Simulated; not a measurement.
# O3Mn2K2, PBE with spin-orbit coupling: a self-consistent calculation at fixed positions

Program: an electronic-structure code (development build), plane waves with its own PAW datasets. The cell is a known structure type with other elements put in, at an estimated volume. It was generated, and needn't be a real material.

## Input

Lengths are in Å, energies in eV and positions fractional. Keys for the starting density, mixing and convergence are left out.

```yaml
crystal:
  lattice:
    - [2.849401, 1.645103, 4.535177]
    - [-2.849401, 1.645103, 4.535177]
    - [0.0, -3.290206, 4.535177]
  atoms:
    - { symbol: O, position: [0.0, 0.0, 0.5] }
    - { symbol: O, position: [0.5, 0.0, 0.0] }
    - { symbol: O, position: [0.0, 0.5, 0.0] }
    - { symbol: Mn, position: [0.24013, 0.24013, 0.24013], spin: 4.5, spin_axis: [0.0, -0.58723, 0.80942] }
    - { symbol: Mn, position: [0.75987, 0.75987, 0.75987], spin: -4.5, spin_axis: [0.0, -0.58723, 0.80942] }
    - { symbol: K, position: [0.0, 0.0, 0.0] }
    - { symbol: K, position: [0.5, 0.5, 0.5] }
kpoints:
  mp_grid: { grid: [4, 4, 4], shift: [0.0, 0.0, 0.0] }
magnetization:
  noncollinear: true
  spin_orbit: true
scf:
  occupations: { method: fermi_dirac }
hamiltonian:
  pseudopotentials: { kind: paw_fr }
  xc: pbe
basis:
  ecutwfc: 420
```

## Result

- Free energy: -12576.0334 eV per cell, -1796.5762 eV per atom (its zero depends on the PAW datasets)
- Energy extrapolated to zero smearing: -12575.9819 eV per cell
- Valence electrons: 66
- k-points at the start of the run: 36
- Spin: spinor wavefunctions
- Total spin moment of the cell: about (0.0, 0.0, 0.0) μB

Electrons near each atom are the smooth valence density's integral over a sphere (radii in Å: O 0.95, Mn 1.40, K 1.40). The spheres may overlap, only waves up to 11 Å⁻¹ are summed, and the values aren't ionic charges. The spin moments are the program's own, under a smooth weight round each atom that overlaps its neighbours', so an atom can show some of a neighbour's spin and they needn't add up to the total.

| Atom | Electrons | Spin moment (x, y, z), μB |
|---|---|---|
| O 1 | 5.63 | 0.00, 0.00, 0.00 |
| O 2 | 5.63 | 0.00, 0.00, 0.00 |
| O 3 | 5.63 | 0.00, 0.00, 0.00 |
| Mn 4 | 14.66 | 0.00, -0.39, 3.42 |
| Mn 5 | 14.66 | 0.00, 0.39, -3.42 |
| K 6 | 7.90 | 0.00, 0.00, 0.00 |
| K 7 | 7.88 | 0.00, 0.00, 0.00 |

Long-wave Fourier components of the smooth valence density, as its integral over the cell times exp(-iG·r), in electrons:

| h k l | d, Å | Re | Im |
|---|---|---|---|
| 0 0 1 | 4.639 | 7.06 | 0.00 |
| 0 1 0 | 4.639 | 7.06 | 0.00 |
| 1 0 0 | 4.639 | 7.06 | 0.00 |
| 1 1 1 | 4.535 | -21.0 | 0.00 |
| 1 1 0 | 3.995 | -16.1 | 0.00 |
| 0 1 1 | 3.995 | -16.1 | 0.00 |
| 1 0 1 | 3.995 | -16.1 | 0.00 |
| 0 1 -1 | 2.849 | 25.2 | 0.00 |
| 1 0 -1 | 2.849 | 25.2 | 0.00 |
| 1 -1 0 | 2.849 | 25.2 | 0.00 |
| 1 1 2 | 2.801 | 24.3 | 0.00 |
| 1 2 1 | 2.801 | 24.3 | 0.00 |
| 2 1 1 | 2.801 | 24.3 | 0.00 |
| 1 1 -1 | 2.428 | -10.2 | 0.00 |

This state isn't known to be the ground state.
